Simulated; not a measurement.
# K2TeCl6, PBE: a self-consistent calculation at fixed positions

Program: an electronic-structure code (development build), plane waves with its own PAW datasets. The cell is a known structure type with other elements put in, at an estimated volume. It was generated, and needn't be a real material.

## Input

Lengths are in Å, energies in eV and positions fractional. Keys for the starting density, mixing and convergence are left out.

```yaml
crystal:
  lattice:
    - [0.0, 5.125879, 5.125879]
    - [5.125879, 0.0, 5.125879]
    - [5.125879, 5.125879, 0.0]
  atoms:
    - { symbol: K, position: [0.25, 0.25, 0.25] }
    - { symbol: K, position: [0.75, 0.75, 0.75] }
    - { symbol: Te, position: [0.0, 0.0, 0.0] }
    - { symbol: Cl, position: [0.76, 0.24, 0.24] }
    - { symbol: Cl, position: [0.24, 0.76, 0.24] }
    - { symbol: Cl, position: [0.24, 0.76, 0.76] }
    - { symbol: Cl, position: [0.76, 0.24, 0.76] }
    - { symbol: Cl, position: [0.24, 0.24, 0.76] }
    - { symbol: Cl, position: [0.76, 0.76, 0.24] }
kpoints:
  mp_grid: { grid: [3, 3, 3], shift: [0.0, 0.0, 0.0] }
magnetization:
  spin_polarized: false
scf:
  occupations: { method: fermi_dirac }
  lower_state_search: "off"
hamiltonian:
  pseudopotentials: { kind: paw }
  xc: pbe
basis:
  ecutwfc: 420
```

## Result

- Free energy: -16543.4213 eV per cell, -1838.1579 eV per atom (its zero depends on the PAW datasets)
- Energy extrapolated to zero smearing: -16543.4213 eV per cell
- Valence electrons: 76
- k-points at the start of the run: 4
- Spin: not polarised

Electrons near each atom are the smooth valence density's integral over a sphere (radii in Å: K 1.40, Te 1.40, Cl 1.28). The spheres may overlap, only waves up to 11 Å⁻¹ are summed, and the values aren't ionic charges.

| Atom | Electrons |
|---|---|
| K 1 | 7.77 |
| K 2 | 7.77 |
| Te 3 | 14.06 |
| Cl 4 | 6.23 |
| Cl 5 | 6.23 |
| Cl 6 | 6.23 |
| Cl 7 | 6.23 |
| Cl 8 | 6.23 |
| Cl 9 | 6.23 |

Long-wave Fourier components of the smooth valence density, as its integral over the cell times exp(-iG·r), in electrons:

| h k l | d, Å | Re | Im |
|---|---|---|---|
| 0 0 1 | 5.919 | 15.6 | 0.00 |
| 0 1 0 | 5.919 | 15.6 | 0.00 |
| 1 0 0 | 5.919 | 15.6 | 0.00 |
| 1 1 1 | 5.919 | 15.6 | 0.00 |
| 0 1 1 | 5.126 | 10.0 | 0.00 |
| 1 0 1 | 5.126 | 10.0 | 0.00 |
| 1 1 0 | 5.126 | 10.0 | 0.00 |
| 1 2 1 | 3.624 | 13.5 | 0.00 |
| 2 1 1 | 3.624 | 13.5 | 0.00 |
| 0 1 -1 | 3.624 | 13.5 | 0.00 |
| 1 0 -1 | 3.624 | 13.5 | 0.00 |
| 1 1 2 | 3.624 | 13.5 | 0.00 |
| 1 -1 0 | 3.624 | 13.5 | 0.00 |
| 0 1 2 | 3.091 | 8.97 | 0.00 |

This state isn't known to be the ground state.
